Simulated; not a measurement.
# Cd2Bi2, PBE0: a self-consistent calculation at fixed positions

Program: an electronic-structure code (development build), plane waves with its own PAW datasets. The cell is a known structure type with other elements put in, at an estimated volume. It was generated, and needn't be a real material.

## Input

Lengths are in Å, energies in eV and positions fractional. Keys for the starting density, mixing and convergence are left out.

```yaml
crystal:
  lattice:
    - [10.081261, 0.0, 0.0]
    - [0.0, 6.85454, 0.0]
    - [0.0, 0.0, 5.845965]
  atoms:
    - { symbol: Cd, position: [0.0, 0.5, 0.683] }
    - { symbol: Cd, position: [0.5, 0.0, 0.317] }
    - { symbol: Bi, position: [0.0, 0.0, 0.068] }
    - { symbol: Bi, position: [0.5, 0.5, 0.932] }
kpoints:
  mp_grid: { grid: [1, 2, 2], shift: [0, 0, 0] }
magnetization:
  spin_polarized: false
scf:
  occupations: { method: fermi_dirac, width: 0.0278 }
hamiltonian:
  pseudopotentials: { kind: paw }
  xc: pbe0
basis:
  ecutwfc: 420
```

## Result

The hybrid ran on the mesh above. Its free energy and density were then corrected to a 2×3×3 mesh, by adding the change that a PBE run showed between the two meshes.

- Free energy: -41300.8918 eV per cell, -10325.2230 eV per atom (its zero depends on the PAW datasets)
- Valence electrons: 70
- k-points at the start of the run: 4
- Spin: not polarised

Electrons near each atom are the smooth valence density's integral over a sphere (radii in Å: Cd 1.40, Bi 1.40). The spheres may overlap, only waves up to 11 Å⁻¹ are summed, and the values aren't ionic charges.

| Atom | Electrons |
|---|---|
| Cd 1 | 18.49 |
| Cd 2 | 18.49 |
| Bi 3 | 12.57 |
| Bi 4 | 12.57 |

Long-wave Fourier components of the smooth valence density, as its integral over the cell times exp(-iG·r), in electrons:

| h k l | d, Å | Re | Im |
|---|---|---|---|
| 0 0 1 | 5.846 | 8.01 | 0.00 |
| 1 1 0 | 5.668 | -10.9 | 0.00 |
| 1 -1 0 | 5.668 | -10.9 | 0.00 |
| 1 0 1 | 5.057 | 0.00 | 21.6 |
| 1 0 -1 | 5.057 | 0.00 | -21.6 |
| 2 0 0 | 5.041 | 57.1 | 0.00 |
| 0 1 1 | 4.448 | 0.00 | -38.6 |
| 0 1 -1 | 4.448 | 0.00 | 38.6 |
| 1 1 1 | 4.069 | 31.4 | 0.00 |
| 1 1 -1 | 4.069 | 31.4 | 0.00 |
| 1 -1 1 | 4.069 | 31.4 | 0.00 |
| 1 -1 -1 | 4.069 | 31.4 | 0.00 |
| 2 0 1 | 3.817 | 5.14 | 0.00 |
| 2 0 -1 | 3.817 | 5.14 | 0.00 |

This state isn't known to be the ground state.
